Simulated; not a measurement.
# Se12Bi4, PBE: a self-consistent calculation at fixed positions

Program: an electronic-structure code (development build), plane waves with its own PAW datasets. The cell is a known structure type with other elements put in, at an estimated volume. It was generated, and needn't be a real material.

## Input

Lengths are in Å, energies in eV and positions fractional. Keys for the starting density, mixing and convergence are left out.

```yaml
crystal:
  lattice:
    - [7.513944, 0.0, 0.0]
    - [0.0, 8.973628, 0.0]
    - [0.0, 0.0, 6.152225]
  atoms:
    - { symbol: Se, position: [0.0564, 0.7483, 0.3489] }
    - { symbol: Se, position: [0.5564, 0.7483, 0.1511] }
    - { symbol: Se, position: [0.4436, 0.2483, 0.8489] }
    - { symbol: Se, position: [0.9436, 0.2483, 0.6511] }
    - { symbol: Se, position: [0.1747, 0.9351, 0.8546] }
    - { symbol: Se, position: [0.6747, 0.9351, 0.6454] }
    - { symbol: Se, position: [0.3253, 0.4351, 0.3546] }
    - { symbol: Se, position: [0.8253, 0.4351, 0.1454] }
    - { symbol: Bi, position: [0.9534, 0.75, 0.9772] }
    - { symbol: Bi, position: [0.4534, 0.75, 0.5228] }
    - { symbol: Bi, position: [0.5466, 0.25, 0.4772] }
    - { symbol: Bi, position: [0.0466, 0.25, 0.0228] }
    - { symbol: Se, position: [0.1766, 0.5652, 0.8545] }
    - { symbol: Se, position: [0.6766, 0.5652, 0.6455] }
    - { symbol: Se, position: [0.3234, 0.0652, 0.3545] }
    - { symbol: Se, position: [0.8234, 0.0652, 0.1455] }
kpoints:
  mp_grid: { grid: [3, 2, 3], shift: [0.0, 0.0, 0.0] }
magnetization:
  spin_polarized: false
scf:
  occupations: { method: methfessel_paxton, width: 0.2942 }
  lower_state_search: "off"
hamiltonian:
  pseudopotentials: { kind: paw }
  xc: pbe
basis:
  ecutwfc: 420
```

## Result

- Free energy: -115204.0483 eV per cell, -7200.2530 eV per atom (its zero depends on the PAW datasets)
- Energy extrapolated to zero smearing: -115204.0237 eV per cell
- Valence electrons: 252
- k-points at the start of the run: 8
- Spin: not polarised

Electrons near each atom are the smooth valence density's integral over a sphere (radii in Å: Se 1.40, Bi 1.40). The spheres may overlap, only waves up to 11 Å⁻¹ are summed, and the values aren't ionic charges.

| Atom | Electrons |
|---|---|
| Se 1 | 14.92 |
| Se 2 | 14.92 |
| Se 3 | 14.92 |
| Se 4 | 14.92 |
| Se 5 | 14.90 |
| Se 6 | 14.90 |
| Se 7 | 14.90 |
| Se 8 | 14.90 |
| Bi 9 | 13.07 |
| Bi 10 | 13.07 |
| Bi 11 | 13.07 |
| Bi 12 | 13.07 |
| Se 13 | 14.89 |
| Se 14 | 14.89 |
| Se 15 | 14.89 |
| Se 16 | 14.89 |

Long-wave Fourier components of the smooth valence density, as its integral over the cell times exp(-iG·r), in electrons:

| h k l | d, Å | Re | Im |
|---|---|---|---|
| 0 1 1 | 5.074 | 3.55 | 0.49 |
| 0 1 -1 | 5.074 | -3.55 | -0.49 |
| 1 0 1 | 4.760 | 42.4 | 0.00 |
| 1 0 -1 | 4.760 | 42.4 | 0.00 |
| 0 2 0 | 4.487 | -23.6 | -1.27 |
| 1 1 1 | 4.205 | 0.18 | 0.00 |
| 1 1 -1 | 4.205 | 0.18 | 0.00 |
| 1 -1 1 | 4.205 | -0.18 | 0.00 |
| 1 -1 -1 | 4.205 | -0.18 | 0.00 |
| 2 0 0 | 3.757 | 10.9 | 0.00 |
| 2 1 0 | 3.466 | 41.0 | -0.32 |
| 2 -1 0 | 3.466 | -41.0 | -0.32 |
| 1 2 1 | 3.265 | 9.70 | 0.72 |
| 1 2 -1 | 3.265 | 9.70 | 0.72 |

This state isn't known to be the ground state.
